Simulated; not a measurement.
# Cl6V2, a composed functional: a self-consistent calculation at fixed positions

Program: an electronic-structure code (development build), plane waves with its own PAW datasets. The cell is a known structure type with other elements put in, at an estimated volume. It was generated, and needn't be a real material.

## Input

Lengths are in Å, energies in eV and positions fractional. Keys for the starting density, mixing and convergence are left out.

```yaml
crystal:
  lattice:
    - [6.13705846, 0.0, 0.0]
    - [-3.06852872, 5.31484865, 0.0]
    - [0.0, -3.54322841, 5.87999248]
  atoms:
    - { symbol: Cl, position: [0.07748, 0.51329, 0.2339] }
    - { symbol: Cl, position: [0.72061, 0.79809, 0.2339] }
    - { symbol: Cl, position: [0.43581, 0.15642, 0.2339] }
    - { symbol: Cl, position: [0.92252, 0.48671, 0.7661] }
    - { symbol: Cl, position: [0.27939, 0.20191, 0.7661] }
    - { symbol: Cl, position: [0.56419, 0.84358, 0.7661] }
    - { symbol: V, position: [0.33348, 0.66696, 0.00044] }
    - { symbol: V, position: [0.66652, 0.33304, 0.99956] }
kpoints:
  mp_grid: { grid: [4, 4, 3], shift: [0.0, 0.0, 0.0] }
magnetization:
  spin_polarized: false
scf:
  occupations: { method: fermi_dirac }
  lower_state_search: "off"
hamiltonian:
  pseudopotentials: { kind: paw }
  xc: { exchange: slater, correlation: lyp }
basis:
  ecutwfc: 420
```

## Result

- Free energy: -11845.6949 eV per cell, -1480.7119 eV per atom (its zero depends on the PAW datasets)
- Energy extrapolated to zero smearing: -11845.4583 eV per cell
- Valence electrons: 68
- k-points at the start of the run: 26
- Spin: not polarised

Electrons near each atom are the smooth valence density's integral over a sphere (radii in Å: Cl 1.28, V 1.40). The spheres may overlap, only waves up to 11 Å⁻¹ are summed, and the values aren't ionic charges.

| Atom | Electrons |
|---|---|
| Cl 1 | 6.15 |
| Cl 2 | 6.15 |
| Cl 3 | 6.15 |
| Cl 4 | 6.15 |
| Cl 5 | 6.15 |
| Cl 6 | 6.15 |
| V 7 | 12.13 |
| V 8 | 12.13 |

Long-wave Fourier components of the smooth valence density, as its integral over the cell times exp(-iG·r), in electrons:

| h k l | d, Å | Re | Im |
|---|---|---|---|
| 0 0 1 | 5.880 | 25.9 | 0.00 |
| 1 0 0 | 5.089 | -13.1 | 0.00 |
| 1 -1 0 | 5.089 | -13.1 | 0.00 |
| 0 1 -1 | 5.089 | -13.1 | 0.00 |
| 0 1 0 | 4.552 | -11.7 | 0.00 |
| 1 0 -1 | 4.552 | -11.7 | 0.00 |
| 1 -1 1 | 4.552 | -11.7 | 0.00 |
| 0 1 -2 | 3.394 | -8.12 | 0.00 |
| 1 -1 -1 | 3.394 | -8.12 | 0.00 |
| 1 0 1 | 3.394 | -8.12 | 0.00 |
| 1 1 -1 | 3.068 | 6.33 | 0.00 |
| 1 -2 1 | 3.068 | 6.33 | 0.00 |
| 2 -1 0 | 3.068 | 6.33 | 0.00 |
| 0 0 2 | 2.940 | -3.32 | 0.00 |

This state isn't known to be the ground state.
